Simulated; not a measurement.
# TiGaCo2, r2SCAN: a self-consistent calculation at fixed positions

Program: an electronic-structure code (development build), plane waves with its own PAW datasets. The cell is strained, with displaced atoms. It was generated, and needn't be a real material.

## Input

Lengths are in Å, energies in eV and positions fractional. Keys for the starting density, mixing and convergence are left out.

```yaml
crystal:
  lattice:
    - [-0.005618, 3.023323, 2.882201]
    - [2.970388, 0.023662, 2.852921]
    - [3.029265, 3.05292, -0.035215]
  atoms:
    - { symbol: Ti, position: [0.509305, 0.493427, 0.49752] }
    - { symbol: Ga, position: [0.988172, 0.993642, 0.998744] }
    - { symbol: Co, position: [0.239853, 0.272138, 0.253] }
    - { symbol: Co, position: [0.768372, 0.744722, 0.730959] }
kpoints:
  mp_grid: { grid: [5, 5, 5], shift: [0.5, 0.5, 0.5] }
magnetization:
  spin_polarized: false
scf:
  occupations: { method: fermi_dirac }
  lower_state_search: "off"
hamiltonian:
  pseudopotentials: { kind: paw }
  xc: r2scan
basis:
  ecutwfc: 500
```

## Result

- Free energy: -16559.1680 eV per cell, -4139.7920 eV per atom (its zero depends on the PAW datasets)
- Energy extrapolated to zero smearing: -16559.1095 eV per cell
- Valence electrons: 59
- k-points at the start of the run: 63
- Spin: not polarised

Electrons near each atom are the smooth valence density's integral over a sphere (radii in Å: Ti 1.40, Ga 1.40, Co 1.39). The spheres may overlap, only waves up to 11 Å⁻¹ are summed, and the values aren't ionic charges.

| Atom | Electrons |
|---|---|
| Ti 1 | 11.11 |
| Ga 2 | 12.45 |
| Co 3 | 16.88 |
| Co 4 | 16.88 |

Long-wave Fourier components of the smooth valence density, as the integral over the cell of the density times exp(-iG·r), in electrons:

| h k l | d, Å | Re | Im |
|---|---|---|---|
| 0 0 1 | 3.476 | -0.17 | -0.14 |
| 1 0 0 | 3.432 | 4.14 | 1.14 |
| 1 1 1 | 3.420 | 3.44 | 1.15 |
| 0 1 0 | 3.386 | -0.58 | 0.18 |
| 1 0 1 | 3.026 | -8.96 | -0.19 |
| 0 1 1 | 3.002 | -8.63 | 0.93 |
| 1 1 0 | 2.885 | -8.82 | 2.86 |
| 1 1 2 | 2.150 | 32.5 | 1.46 |
| 1 -1 0 | 2.112 | 31.9 | 0.28 |
| 1 0 -1 | 2.103 | 31.9 | -1.40 |
| 0 1 -1 | 2.090 | 31.9 | -1.69 |
| 2 1 1 | 2.086 | 31.7 | 0.02 |
| 1 2 1 | 2.058 | 31.2 | -0.24 |
| 1 0 2 | 1.829 | 3.03 | 0.76 |

This state isn't known to be the ground state. Spin polarisation was switched off, and a magnetic state may lie much lower.
